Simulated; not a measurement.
# Ga2O4Cu2, PBE +U: a self-consistent calculation at fixed positions

Program: an electronic-structure code (development build), plane waves with its own PAW datasets. The cell matches entry 1537363 of the Crystallography Open Database, at 1.020 times its volume per atom.

## Input

Lengths are in Å, energies in eV and positions fractional. Keys for the starting density, mixing and convergence are left out.

```yaml
crystal:
  lattice:
    - [11.23653372, 2.94784805, 0.0]
    - [10.46317818, 4.32032918, 2.6088495]
    - [11.23653372, 1.37248113, 2.6088495]
  atoms:
    - { symbol: Ga, position: [0.25, 0.25, 0.25] }
    - { symbol: Ga, position: [0.75, 0.75, 0.75] }
    - { symbol: O, position: [0.055, 0.055, 0.055] }
    - { symbol: O, position: [0.555, 0.555, 0.555] }
    - { symbol: O, position: [0.445, 0.445, 0.445] }
    - { symbol: O, position: [0.945, 0.945, 0.945] }
    - { symbol: Cu, position: [0.0, 0.0, 0.0] }
    - { symbol: Cu, position: [0.5, 0.5, 0.5] }
kpoints:
  mp_grid: { grid: [7, 7, 7], shift: [0.0, 0.0, 0.0] }
magnetization:
  spin_polarized: true
scf:
  occupations: { method: cold, width: 0.0123 }
hamiltonian:
  pseudopotentials: { kind: paw }
  xc: pbe
  hubbard:
    projectors: all-electron-ortho-atomic
    sites: [{ species: Cu, l: d, u_eff: 4.86 }]
basis:
  ecutwfc: 420
```

## Result

- Free energy: -23085.4353 eV per cell, -2885.6794 eV per atom (its zero depends on the PAW datasets)
- Energy extrapolated to zero smearing: -23085.4353 eV per cell
- Valence electrons: 88
- k-points at the start of the run: 44
- Spin: collinear, with every site's spin moment under 0.01 μB

Electrons near each atom are the smooth valence density's integral over a sphere (radii in Å: Ga 1.40, O 0.95, Cu 1.40). The spheres may overlap, only waves up to 11 Å⁻¹ are summed, and the values aren't ionic charges.

| Atom | Electrons |
|---|---|
| Ga 1 | 12.75 |
| Ga 2 | 12.75 |
| O 3 | 5.75 |
| O 4 | 5.75 |
| O 5 | 5.75 |
| O 6 | 5.75 |
| Cu 7 | 18.78 |
| Cu 8 | 18.78 |

Long-wave Fourier components of the smooth valence density, as its integral over the cell times exp(-iG·r), in electrons:

| h k l | d, Å | Re | Im |
|---|---|---|---|
| 2 2 2 | 5.741 | 1.40 | 0.00 |
| 4 4 4 | 2.871 | 36.9 | 0.00 |
| 0 1 1 | 2.609 | 23.0 | 0.00 |
| 1 1 0 | 2.609 | 23.0 | 0.00 |
| 1 0 1 | 2.609 | 23.0 | 0.00 |
| 2 1 1 | 2.523 | 46.0 | 0.00 |
| 1 1 2 | 2.523 | 46.0 | 0.00 |
| 1 2 1 | 2.523 | 46.0 | 0.00 |
| 2 3 3 | 2.250 | 27.1 | 0.00 |
| 3 3 2 | 2.250 | 27.1 | 0.00 |
| 3 2 3 | 2.250 | 27.1 | 0.00 |
| 4 3 3 | 2.095 | -2.99 | 0.00 |
| 3 3 4 | 2.095 | -2.99 | 0.00 |
| 3 4 3 | 2.095 | -2.99 | 0.00 |

This state isn't known to be the ground state.
